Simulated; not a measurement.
# BaS, a composed functional: a self-consistent calculation at fixed positions

Program: an electronic-structure code (development build), plane waves with its own PAW datasets. The cell is a known structure type with other elements put in, at an estimated volume, with no exact symmetry. It was generated, and needn't be a real material.

## Input

Lengths are in Å, energies in eV and positions fractional. Keys for the starting density, mixing and convergence are left out.

```yaml
crystal:
  lattice:
    - [-0.00372768, 3.41589756, 3.42528233]
    - [3.34304233, 0.07168731, 3.34986834]
    - [3.30425868, 3.30169993, 0.11046994]
  atoms:
    - { symbol: Ba, position: [0.98772, 0.011357, 0.991677] }
    - { symbol: S, position: [0.494213, 0.494701, 0.518323] }
kpoints:
  mp_grid: { grid: [5, 5, 5], shift: [0.5, 0.0, 0.5] }
magnetization:
  spin_polarized: false
scf:
  occupations: { method: cold, width: 0.1071 }
  lower_state_search: "off"
hamiltonian:
  pseudopotentials: { kind: paw }
  xc: { exchange: b88, correlation: lyp }
basis:
  ecutwfc: 420
```

## Result

- Free energy: -6879.3882 eV per cell, -3439.6941 eV per atom (its zero depends on the PAW datasets)
- Energy extrapolated to zero smearing: -6879.3882 eV per cell
- Valence electrons: 16
- k-points at the start of the run: 63
- Spin: not polarised

Electrons near each atom are the smooth valence density's integral over a sphere (radii in Å: Ba 1.40, S 1.32). The spheres may overlap, only waves up to 11 Å⁻¹ are summed, and the values aren't ionic charges.

| Atom | Electrons |
|---|---|
| Ba 1 | 7.32 |
| S 2 | 5.28 |

Long-wave Fourier components of the smooth valence density, as its integral over the cell times exp(-iG·r), in electrons:

| h k l | d, Å | Re | Im |
|---|---|---|---|
| 1 0 0 | 3.915 | 1.10 | 0.25 |
| 1 1 1 | 3.909 | 1.11 | 0.47 |
| 0 1 0 | 3.799 | 1.07 | -0.48 |
| 0 0 1 | 3.740 | 1.09 | 0.68 |
| 1 1 0 | 3.328 | 7.32 | 0.25 |
| 0 1 1 | 3.325 | 7.31 | -0.34 |
| 1 0 1 | 3.319 | 7.25 | 0.26 |
| 2 1 1 | 2.419 | 3.64 | 0.26 |
| 1 2 1 | 2.365 | 3.42 | -0.04 |
| 1 -1 0 | 2.365 | 3.39 | 0.29 |
| 1 0 -1 | 2.339 | 3.28 | 0.26 |
| 1 1 2 | 2.334 | 3.24 | -0.02 |
| 0 1 -1 | 2.287 | 3.02 | -0.02 |
| 2 2 1 | 2.042 | 0.31 | 0.05 |

This state isn't known to be the ground state.
